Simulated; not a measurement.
# IrMn3N, r2SCAN: a self-consistent calculation at fixed positions

Program: an electronic-structure code (development build), plane waves with its own PAW datasets. The cell is disordered. It was generated, and needn't be a real material.

## Input

Lengths are in Å, energies in eV and positions fractional. Keys for the starting density, mixing and convergence are left out.

```yaml
crystal:
  lattice:
    - [4.507868, 0.41365, 0.072657]
    - [-0.362009, 3.67128, 2.698101]
    - [-0.35933, -0.926539, 3.397982]
  atoms:
    - { symbol: Ir, position: [0.189299, 0.959421, 0.313981] }
    - { symbol: Mn, position: [0.538469, 0.169699, 0.733011] }
    - { symbol: Mn, position: [0.87444, 0.712963, 0.906737] }
    - { symbol: Mn, position: [0.373277, 0.536115, 0.017123] }
    - { symbol: "N", position: [0.596628, 0.691143, 0.431432] }
kpoints:
  mp_grid: { grid: [4, 4, 6], shift: [0.5, 0.5, 0.0] }
magnetization:
  spin_polarized: false
scf:
  occupations: { method: fermi_dirac }
  lower_state_search: "off"
hamiltonian:
  pseudopotentials: { kind: paw }
  xc: r2scan
basis:
  ecutwfc: 500
```

## Result

- Free energy: -24040.0812 eV per cell, -4808.0162 eV per atom (its zero depends on the PAW datasets)
- Energy extrapolated to zero smearing: -24039.9548 eV per cell
- Valence electrons: 67
- k-points at the start of the run: 48
- Spin: not polarised

Electrons near each atom are the smooth valence density's integral over a sphere (radii in Å: Ir 1.40, Mn 1.40, N 1.02). The spheres may overlap, only waves up to 11 Å⁻¹ are summed, and the values aren't ionic charges.

| Atom | Electrons |
|---|---|
| Ir 1 | 16.07 |
| Mn 2 | 14.59 |
| Mn 3 | 14.87 |
| Mn 4 | 15.04 |
| N 5 | 4.79 |

Long-wave Fourier components of the smooth valence density, as its integral over the cell times exp(-iG·r), in electrons:

| h k l | d, Å | Re | Im |
|---|---|---|---|
| 1 0 0 | 4.495 | -10.5 | -7.03 |
| 0 1 0 | 4.251 | 2.11 | 10.9 |
| 0 0 1 | 3.273 | 11.4 | 4.44 |
| 0 1 1 | 3.229 | -8.36 | 4.31 |
| 1 1 0 | 3.165 | 2.44 | 10.1 |
| 1 -1 0 | 3.018 | 7.93 | -15.7 |
| 1 0 -1 | 2.810 | 15.1 | 7.29 |
| 1 -1 -1 | 2.730 | 2.22 | 10.4 |
| 1 1 1 | 2.527 | -17.9 | 1.37 |
| 1 0 1 | 2.508 | -11.9 | -6.18 |
| 2 0 0 | 2.248 | 2.96 | 5.73 |
| 0 1 -1 | 2.228 | -17.3 | 8.50 |
| 0 2 1 | 2.187 | 11.8 | -19.4 |
| 0 2 0 | 2.126 | -0.43 | -12.1 |

This state isn't known to be the ground state.
